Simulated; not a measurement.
# Au2SmGe2, BLYP: a self-consistent calculation at fixed positions

Program: an electronic-structure code (development build), plane waves with its own PAW datasets. The cell is a known structure type with other elements put in, at an estimated volume. It was generated, and needn't be a real material.

## Input

Lengths are in Å, energies in eV and positions fractional. Keys for the starting density, mixing and convergence are left out.

```yaml
crystal:
  lattice:
    - [0.0, 4.42835495, 0.0]
    - [4.42835495, 0.0, 0.0]
    - [2.21417748, 2.21417748, -5.13770255]
  atoms:
    - { symbol: Au, position: [0.75, 0.25, 0.5] }
    - { symbol: Au, position: [0.25, 0.75, 0.5] }
    - { symbol: Sm, position: [0.0, 0.0, 0.0] }
    - { symbol: Ge, position: [0.363, 0.363, 0.274] }
    - { symbol: Ge, position: [0.637, 0.637, 0.726] }
kpoints:
  mp_grid: { grid: [5, 5, 4], shift: [0.0, 0.0, 0.0] }
magnetization:
  spin_polarized: false
scf:
  occupations: { method: fermi_dirac }
  lower_state_search: "off"
hamiltonian:
  pseudopotentials: { kind: paw }
  xc: blyp
basis:
  ecutwfc: 420
```

## Result

- Free energy: -43224.4845 eV per cell, -8644.8969 eV per atom (its zero depends on the PAW datasets)
- Energy extrapolated to zero smearing: -43224.0501 eV per cell
- Valence electrons: 82
- k-points at the start of the run: 33
- Spin: not polarised

Electrons near each atom are the smooth valence density's integral over a sphere (radii in Å: Au 1.40, Sm 1.40, Ge 1.40). The spheres may overlap, only waves up to 11 Å⁻¹ are summed, and the values aren't ionic charges.

| Atom | Electrons |
|---|---|
| Au 1 | 18.13 |
| Au 2 | 18.13 |
| Sm 3 | 13.65 |
| Ge 4 | 13.23 |
| Ge 5 | 13.23 |

Long-wave Fourier components of the smooth valence density, as its integral over the cell times exp(-iG·r), in electrons:

| h k l | d, Å | Re | Im |
|---|---|---|---|
| 0 0 1 | 5.138 | -23.0 | 0.00 |
| 0 1 0 | 4.067 | -3.61 | 0.00 |
| 1 0 0 | 4.067 | -3.61 | 0.00 |
| 0 1 1 | 4.067 | -3.61 | 0.00 |
| 1 0 1 | 4.067 | -3.61 | 0.00 |
| 1 -1 0 | 3.131 | 4.49 | 0.00 |
| 1 1 1 | 3.131 | 4.49 | 0.00 |
| 0 1 -1 | 2.709 | 23.2 | 0.00 |
| 1 0 -1 | 2.709 | 23.2 | 0.00 |
| 0 1 2 | 2.709 | 23.2 | 0.00 |
| 1 0 2 | 2.709 | 23.2 | 0.00 |
| 1 1 0 | 2.674 | 26.0 | 0.00 |
| 1 -1 1 | 2.674 | 26.0 | 0.00 |
| 1 -1 -1 | 2.674 | 26.0 | 0.00 |

A later search on this cell and these settings reached a state 25 meV per atom lower, so the state above isn't the ground state.
